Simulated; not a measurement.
# InLaAg2, PBE0 with spin-orbit coupling: a self-consistent calculation at fixed positions

Program: an electronic-structure code (development build), plane waves with its own PAW datasets. The cell is a known structure type with other elements put in, at an estimated volume. It was generated, and needn't be a real material.

## Input

Lengths are in Å, energies in eV and positions fractional. Keys for the starting density, mixing and convergence are left out.

```yaml
crystal:
  lattice:
    - [0.0, 3.590472, 3.590472]
    - [3.590472, 0.0, 3.590472]
    - [3.590472, 3.590472, 0.0]
  atoms:
    - { symbol: In, position: [0.0, 0.0, 0.0] }
    - { symbol: La, position: [0.5, 0.5, 0.5] }
    - { symbol: Ag, position: [0.25, 0.25, 0.25] }
    - { symbol: Ag, position: [0.75, 0.75, 0.75] }
kpoints:
  mp_grid: { grid: [3, 3, 3], shift: [0, 0, 0] }
magnetization:
  noncollinear: true
  spin_orbit: true
scf:
  occupations: { method: fermi_dirac, width: 0.0591 }
hamiltonian:
  pseudopotentials: { kind: paw_fr }
  xc: pbe0
basis:
  ecutwfc: 420
```

## Result

The hybrid ran on the mesh above. Its free energy and density were then corrected to a 4×4×4 mesh, by adding the change that a PBE run showed between the two meshes.

- Free energy: -27037.0297 eV per cell, -6759.2574 eV per atom (its zero depends on the PAW datasets)
- Valence electrons: 62
- k-points at the start of the run: 4
- Spin: spinor wavefunctions, with every site's spin moment under 0.01 μB

Electrons near each atom are the smooth valence density's integral over a sphere (radii in Å: In 1.40, La 1.40, Ag 1.40). The spheres may overlap, only waves up to 11 Å⁻¹ are summed, and the values aren't ionic charges.

| Atom | Electrons |
|---|---|
| In 1 | 11.43 |
| La 2 | 8.19 |
| Ag 3 | 18.11 |
| Ag 4 | 18.11 |

Long-wave Fourier components of the smooth valence density, as its integral over the cell times exp(-iG·r), in electrons:

| h k l | d, Å | Re | Im |
|---|---|---|---|
| 0 1 0 | 4.146 | 3.43 | 0.00 |
| 1 0 0 | 4.146 | 3.43 | 0.00 |
| 0 0 1 | 4.146 | 3.43 | 0.00 |
| 1 1 1 | 4.146 | 3.43 | 0.00 |
| 1 1 0 | 3.591 | -14.5 | 0.00 |
| 0 1 1 | 3.591 | -14.5 | 0.00 |
| 1 0 1 | 3.591 | -14.5 | 0.00 |
| 1 -1 0 | 2.539 | 31.2 | 0.00 |
| 0 1 -1 | 2.539 | 31.2 | 0.00 |
| 1 0 -1 | 2.539 | 31.2 | 0.00 |
| 1 2 1 | 2.539 | 31.2 | 0.00 |
| 2 1 1 | 2.539 | 31.2 | 0.00 |
| 1 1 2 | 2.539 | 31.2 | 0.00 |
| 0 2 1 | 2.165 | 3.39 | 0.00 |

This state isn't known to be the ground state.
